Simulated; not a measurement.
# Ba2Br2F2, r2SCAN: a self-consistent calculation at fixed positions

Program: an electronic-structure code (development build), plane waves with its own PAW datasets. The cell matches entry 9011174 of the Crystallography Open Database, at 1.030 times its volume per atom.

## Input

Lengths are in Å, energies in eV and positions fractional. Keys for the starting density, mixing and convergence are left out.

```yaml
crystal:
  lattice:
    - [4.552535, 0.0, 0.0]
    - [0.0, 4.552535, 0.0]
    - [0.0, 0.0, 7.51451]
  atoms:
    - { symbol: Ba, position: [0.25, 0.25, 0.1911] }
    - { symbol: Ba, position: [0.75, 0.75, 0.8089] }
    - { symbol: Br, position: [0.25, 0.25, 0.6497] }
    - { symbol: Br, position: [0.75, 0.75, 0.3503] }
    - { symbol: F, position: [0.75, 0.25, 0.0] }
    - { symbol: F, position: [0.25, 0.75, 0.0] }
kpoints:
  mp_grid: { grid: [4, 4, 3], shift: [0.0, 0.0, 0.0] }
magnetization:
  spin_polarized: false
scf:
  occupations: { method: fermi_dirac }
  lower_state_search: "off"
hamiltonian:
  pseudopotentials: { kind: paw }
  xc: r2scan
basis:
  ecutwfc: 500
```

## Result

- Free energy: -19148.9871 eV per cell, -3191.4978 eV per atom (its zero depends on the PAW datasets)
- Energy extrapolated to zero smearing: -19148.9871 eV per cell
- Valence electrons: 48
- k-points at the start of the run: 12
- Spin: not polarised

Electrons near each atom are the smooth valence density's integral over a sphere (radii in Å: Ba 1.40, Br 1.40, F 0.96). The spheres may overlap, only waves up to 11 Å⁻¹ are summed, and the values aren't ionic charges.

| Atom | Electrons |
|---|---|
| Ba 1 | 7.31 |
| Ba 2 | 7.31 |
| Br 3 | 6.14 |
| Br 4 | 6.14 |
| F 5 | 6.73 |
| F 6 | 6.73 |

Long-wave Fourier components of the smooth valence density, as its integral over the cell times exp(-iG·r), in electrons:

| h k l | d, Å | Re | Im |
|---|---|---|---|
| 0 0 1 | 7.514 | 12.2 | 0.00 |
| 0 1 1 | 3.894 | -2.47 | 0.00 |
| 0 1 -1 | 3.894 | 2.47 | 0.00 |
| 1 0 1 | 3.894 | -2.47 | 0.00 |
| 1 0 -1 | 3.894 | 2.47 | 0.00 |
| 0 0 2 | 3.757 | 2.67 | 0.00 |
| 1 1 0 | 3.219 | -2.79 | 0.00 |
| 1 -1 0 | 3.219 | 2.79 | 0.00 |
| 1 1 1 | 2.959 | 12.0 | 0.00 |
| 1 1 -1 | 2.959 | 12.0 | 0.00 |
| 1 -1 1 | 2.959 | -12.0 | 0.00 |
| 1 -1 -1 | 2.959 | -12.0 | 0.00 |
| 0 1 2 | 2.898 | -9.50 | 0.00 |
| 0 1 -2 | 2.898 | 9.50 | 0.00 |

This state isn't known to be the ground state.
